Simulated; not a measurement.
# NaS2Rb, a composed functional: a self-consistent calculation at fixed positions

Program: an electronic-structure code (development build), plane waves with its own PAW datasets. The cell is a known structure type with other elements put in, then strained and with its atoms displaced. It was generated, and needn't be a real material.

## Input

Lengths are in Å, energies in eV and positions fractional. Keys for the starting density, mixing and convergence are left out.

```yaml
crystal:
  lattice:
    - [2.072026, 3.524181, 0.018619]
    - [-2.001638, 3.483542, -0.045067]
    - [0.096803, -2.364744, 7.893576]
  atoms:
    - { symbol: Na, position: [0.001286, 0.015005, 0.996832] }
    - { symbol: S, position: [0.308771, 0.246888, 0.805102] }
    - { symbol: S, position: [0.729433, 0.724437, 0.190207] }
    - { symbol: Rb, position: [0.479018, 0.498335, 0.501423] }
kpoints:
  mp_grid: { grid: [5, 5, 3], shift: [0.0, 0.5, 0.0] }
magnetization:
  spin_polarized: false
scf:
  occupations: { method: fermi_dirac }
  lower_state_search: "off"
hamiltonian:
  pseudopotentials: { kind: paw }
  xc: { exchange: { rpbe: 0.16, b88: 0.84 }, correlation: vwn5 }
basis:
  ecutwfc: 420
```

## Result

- Free energy: -6668.6977 eV per cell, -1667.1744 eV per atom (its zero depends on the PAW datasets)
- Energy extrapolated to zero smearing: -6668.5625 eV per cell
- Valence electrons: 30
- k-points at the start of the run: 38
- Spin: not polarised

Electrons near each atom are the smooth valence density's integral over a sphere (radii in Å: Na 1.40, S 1.32, Rb 1.40). The spheres may overlap, only waves up to 11 Å⁻¹ are summed, and the values aren't ionic charges.

| Atom | Electrons |
|---|---|
| Na 1 | 8.34 |
| S 2 | 5.11 |
| S 3 | 5.10 |
| Rb 4 | 7.49 |

Long-wave Fourier components of the smooth valence density, as its integral over the cell times exp(-iG·r), in electrons:

| h k l | d, Å | Re | Im |
|---|---|---|---|
| 0 0 1 | 7.882 | 4.54 | 0.30 |
| 0 0 2 | 3.941 | 7.01 | 0.03 |
| 1 0 0 | 3.524 | 0.41 | -0.52 |
| 1 1 -1 | 3.469 | 1.80 | -1.59 |
| 0 1 0 | 3.437 | 1.61 | -0.77 |
| 1 0 -1 | 3.380 | 5.47 | 1.34 |
| 0 1 -1 | 3.375 | 5.63 | -1.17 |
| 1 1 0 | 3.352 | 5.63 | 0.15 |
| 1 0 1 | 3.076 | 15.6 | 0.14 |
| 1 1 -2 | 3.024 | 15.8 | -0.57 |
| 0 1 1 | 2.966 | 15.5 | 0.01 |
| 0 1 -2 | 2.850 | -0.30 | -1.16 |
| 1 0 -2 | 2.809 | 0.65 | -0.56 |
| 1 1 1 | 2.804 | -0.21 | -1.01 |

This state isn't known to be the ground state.
